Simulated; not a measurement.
# PbSe, RPBE with spin-orbit coupling: a self-consistent calculation at fixed positions

Program: an electronic-structure code (development build), plane waves with its own PAW datasets. The cell is strained, with displaced atoms. It was generated, and needn't be a real material.

## Input

Lengths are in Å, energies in eV and positions fractional. Keys for the starting density, mixing and convergence are left out.

```yaml
crystal:
  lattice:
    - [-0.005663, 3.124012, 3.12752]
    - [3.11799, 0.000959, 3.120899]
    - [3.131477, 3.130877, -0.012529]
  atoms:
    - { symbol: Pb, position: [0.011872, 0.017996, 0.968893] }
    - { symbol: Se, position: [0.518539, 0.492114, 0.52794] }
kpoints:
  mp_grid: { grid: [5, 5, 5], shift: [0.5, 0.5, 0.0] }
magnetization:
  noncollinear: true
  spin_orbit: true
scf:
  occupations: { method: fermi_dirac }
hamiltonian:
  pseudopotentials: { kind: paw_fr }
  xc: rpbe
basis:
  ecutwfc: 420
```

## Result

- Free energy: -17436.5244 eV per cell, -8718.2622 eV per atom (its zero depends on the PAW datasets)
- Energy extrapolated to zero smearing: -17436.5241 eV per cell
- Valence electrons: 30
- k-points at the start of the run: 63
- Spin: spinor wavefunctions, with every site's spin moment under 0.01 μB

Electrons near each atom are the smooth valence density's integral over a sphere (radii in Å: Pb 1.40, Se 1.40). The spheres may overlap, only waves up to 11 Å⁻¹ are summed, and the values aren't ionic charges.

| Atom | Electrons |
|---|---|
| Pb 1 | 11.88 |
| Se 2 | 14.94 |

Long-wave Fourier components of the smooth valence density, as its integral over the cell times exp(-iG·r), in electrons:

| h k l | d, Å | Re | Im |
|---|---|---|---|
| 0 0 1 | 3.625 | -3.32 | 3.83 |
| 1 0 0 | 3.614 | -3.29 | 0.76 |
| 1 1 1 | 3.606 | -2.99 | 2.98 |
| 0 1 0 | 3.604 | -3.39 | -1.59 |
| 1 1 0 | 3.130 | 18.8 | -2.19 |
| 0 1 1 | 3.127 | 18.9 | -0.79 |
| 1 0 1 | 3.127 | 18.4 | -2.33 |
| 1 0 -1 | 2.219 | 13.5 | -0.85 |
| 0 1 -1 | 2.214 | 13.2 | 0.38 |
| 1 1 2 | 2.214 | 12.8 | -2.46 |
| 2 1 1 | 2.210 | 13.0 | -3.34 |
| 1 -1 0 | 2.208 | 13.5 | -1.22 |
| 1 2 1 | 2.206 | 13.4 | -2.16 |
| 1 1 -1 | 1.892 | -3.65 | -2.26 |

This state isn't known to be the ground state.
